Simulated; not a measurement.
# La2Co4B4, a composed functional: a self-consistent calculation at fixed positions

Program: an electronic-structure code (development build), plane waves with its own PAW datasets. The cell is strained, with displaced atoms. It was generated, and needn't be a real material.

## Input

Lengths are in Å, energies in eV and positions fractional. Keys for the starting density, mixing and convergence are left out.

```yaml
crystal:
  lattice:
    - [-0.116226, 7.284158, 0.049503]
    - [3.494974, -0.058113, -0.050456]
    - [1.789702, 1.75702, -4.988797]
  atoms:
    - { symbol: La, position: [0.996407, 0.988134, 0.018537] }
    - { symbol: La, position: [0.506387, 0.026293, 0.97152] }
    - { symbol: Co, position: [0.361936, 0.235529, 0.552083] }
    - { symbol: Co, position: [0.859154, 0.250005, 0.492931] }
    - { symbol: Co, position: [0.112768, 0.762642, 0.495581] }
    - { symbol: Co, position: [0.597228, 0.748036, 0.534133] }
    - { symbol: B, position: [0.206398, 0.366922, 0.224755] }
    - { symbol: B, position: [0.678583, 0.3811, 0.229967] }
    - { symbol: B, position: [0.31042, 0.628248, 0.767885] }
    - { symbol: B, position: [0.796587, 0.627133, 0.766423] }
kpoints:
  mp_grid: { grid: [3, 6, 4], shift: [0.5, 0.0, 0.5] }
magnetization:
  spin_polarized: false
scf:
  occupations: { method: fermi_dirac }
  lower_state_search: "off"
hamiltonian:
  pseudopotentials: { kind: paw }
  xc: { exchange: r2scan, correlation: pbe }
basis:
  ecutwfc: 500
```

## Result

- Free energy: -33677.4432 eV per cell, -3367.7443 eV per atom (its zero depends on the PAW datasets)
- Energy extrapolated to zero smearing: -33677.3407 eV per cell
- Valence electrons: 102
- k-points at the start of the run: 36
- Spin: not polarised

Electrons near each atom are the smooth valence density's integral over a sphere (radii in Å: La 1.40, Co 1.39, B 1.15). The spheres may overlap, only waves up to 11 Å⁻¹ are summed, and the values aren't ionic charges.

| Atom | Electrons |
|---|---|
| La 1 | 8.39 |
| La 2 | 8.50 |
| Co 3 | 17.14 |
| Co 4 | 16.98 |
| Co 5 | 16.91 |
| Co 6 | 17.18 |
| B 7 | 2.69 |
| B 8 | 2.68 |
| B 9 | 2.97 |
| B 10 | 2.78 |

Long-wave Fourier components of the smooth valence density, as its integral over the cell times exp(-iG·r), in electrons:

| h k l | d, Å | Re | Im |
|---|---|---|---|
| 1 0 0 | 6.867 | -1.83 | -0.60 |
| 0 0 1 | 4.974 | -43.6 | 7.51 |
| 1 0 1 | 4.871 | 2.17 | -7.56 |
| 1 0 -1 | 3.511 | -1.48 | 8.05 |
| 2 0 0 | 3.433 | 6.65 | 0.25 |
| 2 0 1 | 3.404 | 1.82 | 0.13 |
| 0 1 1 | 3.325 | 3.57 | -0.31 |
| 0 1 0 | 3.267 | 6.95 | -0.37 |
| 1 -1 0 | 3.134 | -0.52 | -1.89 |
| 1 1 1 | 3.082 | -2.04 | -3.11 |
| 1 -1 -1 | 2.911 | 1.09 | -3.62 |
| 1 1 0 | 2.795 | 1.40 | -1.20 |
| 1 0 2 | 2.636 | -1.19 | 8.71 |
| 2 -1 0 | 2.562 | -35.0 | -9.33 |

This state isn't known to be the ground state.
